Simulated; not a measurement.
# SBeO4, PBE with spin-orbit coupling: a self-consistent calculation at fixed positions

Program: an electronic-structure code (development build), plane waves with its own PAW datasets. The cell is a known structure type with other elements put in, at an estimated volume, with no exact symmetry. It was generated, and needn't be a real material.

## Input

Lengths are in Å, energies in eV and positions fractional. Keys for the starting density, mixing and convergence are left out.

```yaml
crystal:
  lattice:
    - [0.1159314, 4.6777053, -0.00310509]
    - [4.55163222, 0.1159314, 0.04056262]
    - [2.30261446, 2.39920439, -3.48411174]
  atoms:
    - { symbol: S, position: [0.026234, 0.998008, 0.963587] }
    - { symbol: Be, position: [0.730009, 0.238804, 0.534555] }
    - { symbol: O, position: [0.399876, 0.989083, 0.778361] }
    - { symbol: O, position: [0.969564, 0.115721, 0.268788] }
    - { symbol: O, position: [0.875393, 0.261218, 0.734415] }
    - { symbol: O, position: [0.729082, 0.602023, 0.297478] }
kpoints:
  mp_grid: { grid: [5, 5, 5], shift: [0.0, 0.5, 0.5] }
magnetization:
  noncollinear: true
  spin_orbit: true
scf:
  occupations: { method: fermi_dirac }
hamiltonian:
  pseudopotentials: { kind: paw_fr }
  xc: pbe
basis:
  ecutwfc: 420
```

## Result

- Free energy: -3262.2214 eV per cell, -543.7036 eV per atom (its zero depends on the PAW datasets)
- Energy extrapolated to zero smearing: -3262.2214 eV per cell
- Valence electrons: 32
- k-points at the start of the run: 63
- Spin: spinor wavefunctions, with every site's spin moment under 0.01 μB

Electrons near each atom are the smooth valence density's integral over a sphere (radii in Å: S 1.32, Be 1.31, O 0.95). The spheres may overlap, only waves up to 11 Å⁻¹ are summed, and the values aren't ionic charges.

| Atom | Electrons |
|---|---|
| S 1 | 7.65 |
| Be 2 | 6.75 |
| O 3 | 5.96 |
| O 4 | 5.78 |
| O 5 | 5.84 |
| O 6 | 5.76 |

Long-wave Fourier components of the smooth valence density, as the integral over the cell of the density times exp(-iG·r), in electrons:

| h k l | d, Å | Re | Im |
|---|---|---|---|
| 1 0 1 | 3.891 | 6.71 | -7.88 |
| 1 0 0 | 3.884 | 6.82 | 6.91 |
| 0 1 0 | 3.845 | 7.51 | -5.77 |
| 0 1 1 | 3.783 | 8.83 | 6.14 |
| 0 0 1 | 3.502 | 0.41 | 0.73 |
| 1 1 1 | 3.344 | 1.34 | -0.85 |
| 1 -1 0 | 3.180 | 0.45 | 0.54 |
| 1 1 0 | 2.433 | 2.60 | -10.8 |
| 1 1 2 | 2.405 | 2.74 | 8.26 |
| 1 -1 1 | 2.371 | 0.18 | -10.7 |
| 1 -1 -1 | 2.338 | 0.22 | 9.80 |
| 2 0 1 | 2.337 | -4.29 | 1.40 |
| 0 2 1 | 2.273 | -5.57 | 0.32 |
| 0 1 -1 | 2.092 | -0.84 | -3.14 |

This state isn't known to be the ground state.
